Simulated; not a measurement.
# KBr5Os, B3LYP: a self-consistent calculation at fixed positions

Program: an electronic-structure code (development build), plane waves with its own PAW datasets. The system is an isolated atom, molecule or cluster in a periodic box.

## Input

Lengths are in Å, energies in eV and positions fractional. Keys for the starting density, mixing and convergence are left out.

```yaml
crystal:
  lattice:
    - [14.183095, 0.0, 0.0]
    - [0.0, 12.487015, 0.0]
    - [0.0, 0.0, 13.226112]
  atoms:
    - { symbol: K, position: [0.321403091, 0.37348358, 0.424223313] }
    - { symbol: Br, position: [0.556696116, 0.402922138, 0.344658384] }
    - { symbol: Os, position: [0.595991363, 0.502672728, 0.490765217], spin: 2 }
    - { symbol: Br, position: [0.449746841, 0.604169833, 0.477515279] }
    - { symbol: Br, position: [0.508536605, 0.36505846, 0.599205634] }
    - { symbol: Br, position: [0.63821694, 0.596211163, 0.655341616] }
    - { symbol: Br, position: [0.678596909, 0.63494154, 0.391471633] }
kpoints:
  mp_grid: { grid: [1, 1, 1], shift: [0, 0, 0] }
magnetization:
  spin_polarized: true
scf:
  occupations: { method: fermi_dirac }
hamiltonian:
  pseudopotentials: { kind: paw }
  xc: b3lyp
basis:
  ecutwfc: 420
```

## Result

- Free energy: -26914.3424 eV per cell, -3844.9061 eV per atom (its zero depends on the PAW datasets)
- Energy extrapolated to zero smearing: -26914.3423 eV per cell
- Valence electrons: 60
- k-points at the start of the run: 1
- Spin: collinear
- Total spin moment of the cell: about 2.0 μB

Electrons near each atom are the smooth valence density's integral over a sphere (radii in Å: K 1.40, Br 1.40, Os 1.40). The spheres may overlap, only waves up to 11 Å⁻¹ are summed, and the values aren't ionic charges. The spin moments are the program's own, from other spheres that don't overlap.

| Atom | Electrons | Spin moment, μB |
|---|---|---|
| K 1 | 7.76 | 0.00 |
| Br 2 | 6.18 | 0.07 |
| Os 3 | 14.63 | 1.20 |
| Br 4 | 6.08 | 0.00 |
| Br 5 | 6.08 | 0.02 |
| Br 6 | 6.04 | 0.10 |
| Br 7 | 6.11 | 0.08 |

Long-wave Fourier components of the smooth valence density, as its integral over the cell times exp(-iG·r), in electrons:

| h k l | d, Å | Re | Im |
|---|---|---|---|
| 1 0 0 | 14.183 | -43.6 | 13.5 |
| 0 0 1 | 13.226 | -47.7 | -5.77 |
| 0 1 0 | 12.487 | -46.4 | -1.42 |
| 1 0 1 | 9.673 | 33.0 | -6.31 |
| 1 0 -1 | 9.673 | 36.6 | -11.7 |
| 1 1 0 | 9.372 | 24.5 | -9.36 |
| 1 -1 0 | 9.372 | 43.8 | -14.3 |
| 0 1 1 | 9.080 | 35.2 | 5.27 |
| 0 1 -1 | 9.080 | 39.5 | -3.18 |
| 1 1 1 | 7.647 | -17.8 | 6.41 |
| 1 1 -1 | 7.647 | -23.1 | 7.92 |
| 1 -1 1 | 7.647 | -34.6 | 5.77 |
| 1 -1 -1 | 7.647 | -35.2 | 13.6 |
| 2 0 0 | 7.091 | 11.3 | -18.8 |

This state isn't known to be the ground state.
